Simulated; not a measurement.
# Mn2O2, LDA: a self-consistent calculation at fixed positions

Program: an electronic-structure code (development build), plane waves with its own PAW datasets. The cell is a known structure type with other elements put in, at an estimated volume. It was generated, and needn't be a real material.

## Input

Lengths are in Å, energies in eV and positions fractional. Keys for the starting density, mixing and convergence are left out.

```yaml
crystal:
  lattice:
    - [2.19386969, 2.19386969, 0.0]
    - [-2.19386969, 2.19386969, 0.0]
    - [0.0, 0.0, 4.38773938]
  atoms:
    - { symbol: Mn, position: [0.0, 0.0, 0.0], spin: 5.0 }
    - { symbol: Mn, position: [0.5, 0.5, 0.5], spin: -5.0 }
    - { symbol: O, position: [0.0, 0.0, 0.5] }
    - { symbol: O, position: [0.5, 0.5, 0.0] }
kpoints:
  mp_grid: { grid: [6, 6, 4], shift: [0.0, 0.0, 0.0] }
magnetization:
  spin_polarized: true
scf:
  occupations: { method: fermi_dirac, width: 0.0123 }
hamiltonian:
  pseudopotentials: { kind: paw }
  xc: lda
basis:
  ecutwfc: 420
```

## Result

- Free energy: -8791.9983 eV per cell, -2197.9996 eV per atom (its zero depends on the PAW datasets)
- Energy extrapolated to zero smearing: -8791.9980 eV per cell
- Valence electrons: 42
- k-points at the start of the run: 30
- Spin: collinear
- Total spin moment of the cell: about 0.0 μB

Electrons near each atom are the smooth valence density's integral over a sphere (radii in Å: Mn 1.40, O 0.95). The spheres may overlap, only waves up to 11 Å⁻¹ are summed, and the values aren't ionic charges. The spin moments are the program's own, from other spheres that don't overlap.

| Atom | Electrons | Spin moment, μB |
|---|---|---|
| Mn 1 | 14.35 | 3.86 |
| Mn 2 | 14.35 | -3.86 |
| O 3 | 5.64 | -0.08 |
| O 4 | 5.64 | 0.08 |

Long-wave Fourier components of the smooth valence density, as its integral over the cell times exp(-iG·r), in electrons:

| h k l | d, Å | Re | Im |
|---|---|---|---|
| 0 1 1 | 2.533 | 10.7 | 0.00 |
| 0 1 -1 | 2.533 | 10.7 | 0.00 |
| 1 0 1 | 2.533 | 10.7 | 0.00 |
| 1 0 -1 | 2.533 | 10.7 | 0.00 |
| 0 0 2 | 2.194 | 23.3 | 0.00 |
| 1 1 0 | 2.194 | 23.2 | 0.00 |
| 1 -1 0 | 2.194 | 23.2 | 0.00 |
| 0 2 0 | 1.551 | 14.9 | 0.00 |
| 1 1 2 | 1.551 | 14.9 | 0.00 |
| 1 1 -2 | 1.551 | 14.9 | 0.00 |
| 1 -1 2 | 1.551 | 14.9 | 0.00 |
| 1 -1 -2 | 1.551 | 14.9 | 0.00 |
| 2 0 0 | 1.551 | 14.9 | 0.00 |
| 0 1 3 | 1.323 | 5.97 | 0.00 |

This state isn't known to be the ground state.
